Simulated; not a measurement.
# Cs3NaS2O8, r2SCAN: a self-consistent calculation at fixed positions

Program: an electronic-structure code (development build), plane waves with its own PAW datasets. The cell is a known structure type with other elements put in, at an estimated volume. It was generated, and needn't be a real material.

## Input

Lengths are in Å, energies in eV and positions fractional. Keys for the starting density, mixing and convergence are left out.

```yaml
crystal:
  lattice:
    - [2.99354, 5.184962, 0.0]
    - [-2.99354, 5.184962, 0.0]
    - [0.0, 0.0, 7.704013]
  atoms:
    - { symbol: Cs, position: [0.0, 0.0, 0.0] }
    - { symbol: Na, position: [0.0, 0.0, 0.5] }
    - { symbol: Cs, position: [0.66667, 0.66666, 0.6831] }
    - { symbol: Cs, position: [0.33333, 0.33334, 0.3169] }
    - { symbol: S, position: [0.66667, 0.66666, 0.2338] }
    - { symbol: S, position: [0.33333, 0.33334, 0.7662] }
    - { symbol: O, position: [0.66667, 0.66666, 0.0316] }
    - { symbol: O, position: [0.33333, 0.33334, 0.9684] }
    - { symbol: O, position: [0.8073, 0.3854, 0.3018] }
    - { symbol: O, position: [0.8073, 0.8073, 0.3018] }
    - { symbol: O, position: [0.3854, 0.8073, 0.3018] }
    - { symbol: O, position: [0.1927, 0.6146, 0.6982] }
    - { symbol: O, position: [0.6146, 0.1927, 0.6982] }
    - { symbol: O, position: [0.1927, 0.1927, 0.6982] }
kpoints:
  mp_grid: { grid: [4, 4, 3], shift: [0.0, 0.0, 0.5] }
magnetization:
  spin_polarized: false
scf:
  occupations: { method: fermi_dirac }
  lower_state_search: "off"
hamiltonian:
  pseudopotentials: { kind: paw }
  xc: r2scan
basis:
  ecutwfc: 500
```

## Result

- Free energy: -24912.6536 eV per cell, -1779.4753 eV per atom (its zero depends on the PAW datasets)
- Energy extrapolated to zero smearing: -24912.6536 eV per cell
- Valence electrons: 96
- k-points at the start of the run: 9
- Spin: not polarised

Electrons near each atom are the smooth valence density's integral over a sphere (radii in Å: Cs 1.40, Na 1.40, S 1.32, O 0.95). The spheres may overlap, only waves up to 11 Å⁻¹ are summed, and the values aren't ionic charges.

| Atom | Electrons |
|---|---|
| Cs 1 | 6.71 |
| Na 2 | 8.20 |
| Cs 3 | 6.75 |
| Cs 4 | 6.75 |
| S 5 | 8.83 |
| S 6 | 8.83 |
| O 7 | 5.83 |
| O 8 | 5.83 |
| O 9 | 5.86 |
| O 10 | 5.86 |
| O 11 | 5.86 |
| O 12 | 5.86 |
| O 13 | 5.86 |
| O 14 | 5.86 |

Long-wave Fourier components of the smooth valence density, as its integral over the cell times exp(-iG·r), in electrons:

| h k l | d, Å | Re | Im |
|---|---|---|---|
| 0 0 1 | 7.704 | -5.68 | 0.00 |
| 0 1 0 | 5.185 | -2.45 | 0.00 |
| 1 0 0 | 5.185 | -2.45 | 0.00 |
| 1 1 0 | 5.185 | -2.45 | 0.00 |
| 0 1 1 | 4.301 | 6.36 | 0.00 |
| 0 1 -1 | 4.301 | -17.7 | 0.00 |
| 1 0 1 | 4.301 | 6.36 | 0.00 |
| 1 0 -1 | 4.301 | -17.7 | 0.00 |
| 1 1 1 | 4.301 | -17.7 | 0.00 |
| 1 1 -1 | 4.301 | 6.36 | 0.00 |
| 0 0 2 | 3.852 | -15.3 | 0.00 |
| 0 1 2 | 3.092 | 11.6 | 0.00 |
| 0 1 -2 | 3.092 | 9.05 | 0.00 |
| 1 0 2 | 3.092 | 11.6 | 0.00 |

This state isn't known to be the ground state.
